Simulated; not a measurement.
# O6Ti2Ni2, r2SCAN: a self-consistent calculation at fixed positions

Program: an electronic-structure code (development build), plane waves with its own PAW datasets. The cell matches entry 1535271 of the Crystallography Open Database, at 1.030 times its volume per atom.

## Input

Lengths are in Å, energies in eV and positions fractional. Keys for the starting density, mixing and convergence are left out.

```yaml
crystal:
  lattice:
    - [5.49763608, 0.0, 0.0]
    - [3.14387415, 4.50999076, 0.0]
    - [3.14387415, 1.64078631, 4.20093937]
  atoms:
    - { symbol: O, position: [0.53, 0.925, 0.215] }
    - { symbol: O, position: [0.215, 0.53, 0.925] }
    - { symbol: O, position: [0.925, 0.215, 0.53] }
    - { symbol: O, position: [0.47, 0.075, 0.785] }
    - { symbol: O, position: [0.785, 0.47, 0.075] }
    - { symbol: O, position: [0.075, 0.785, 0.47] }
    - { symbol: Ti, position: [0.142, 0.142, 0.142] }
    - { symbol: Ti, position: [0.858, 0.858, 0.858] }
    - { symbol: Ni, position: [0.352, 0.352, 0.352] }
    - { symbol: Ni, position: [0.648, 0.648, 0.648] }
kpoints:
  mp_grid: { grid: [4, 4, 4], shift: [0.0, 0.0, 0.0] }
magnetization:
  spin_polarized: false
scf:
  occupations: { method: fermi_dirac }
  lower_state_search: "off"
hamiltonian:
  pseudopotentials: { kind: paw }
  xc: r2scan
basis:
  ecutwfc: 500
```

## Result

- Free energy: -20111.5376 eV per cell, -2011.1538 eV per atom (its zero depends on the PAW datasets)
- Energy extrapolated to zero smearing: -20111.3833 eV per cell
- Valence electrons: 96
- k-points at the start of the run: 14
- Spin: not polarised

Electrons near each atom are the smooth valence density's integral over a sphere (radii in Å: O 0.95, Ti 1.40, Ni 1.38). The spheres may overlap, only waves up to 11 Å⁻¹ are summed, and the values aren't ionic charges.

| Atom | Electrons |
|---|---|
| O 1 | 5.80 |
| O 2 | 5.80 |
| O 3 | 5.80 |
| O 4 | 5.80 |
| O 5 | 5.80 |
| O 6 | 5.80 |
| Ti 7 | 13.12 |
| Ti 8 | 13.12 |
| Ni 9 | 17.05 |
| Ni 10 | 17.05 |

Long-wave Fourier components of the smooth valence density, as its integral over the cell times exp(-iG·r), in electrons:

| h k l | d, Å | Re | Im |
|---|---|---|---|
| 1 1 1 | 4.647 | -2.84 | 0.00 |
| 0 0 1 | 4.201 | -5.90 | 0.00 |
| 1 0 0 | 4.201 | -5.90 | 0.00 |
| 0 1 0 | 4.201 | -5.90 | 0.00 |
| 1 0 1 | 3.724 | -15.5 | 0.00 |
| 0 1 1 | 3.724 | -15.5 | 0.00 |
| 1 1 0 | 3.724 | -15.5 | 0.00 |
| 1 1 2 | 2.733 | -31.8 | 0.00 |
| 2 1 1 | 2.733 | -31.8 | 0.00 |
| 1 2 1 | 2.733 | -31.8 | 0.00 |
| 1 0 -1 | 2.544 | 25.8 | 0.00 |
| 0 1 -1 | 2.544 | 25.8 | 0.00 |
| 1 -1 0 | 2.544 | 25.8 | 0.00 |
| 2 1 2 | 2.356 | 0.11 | 0.00 |

This state isn't known to be the ground state.
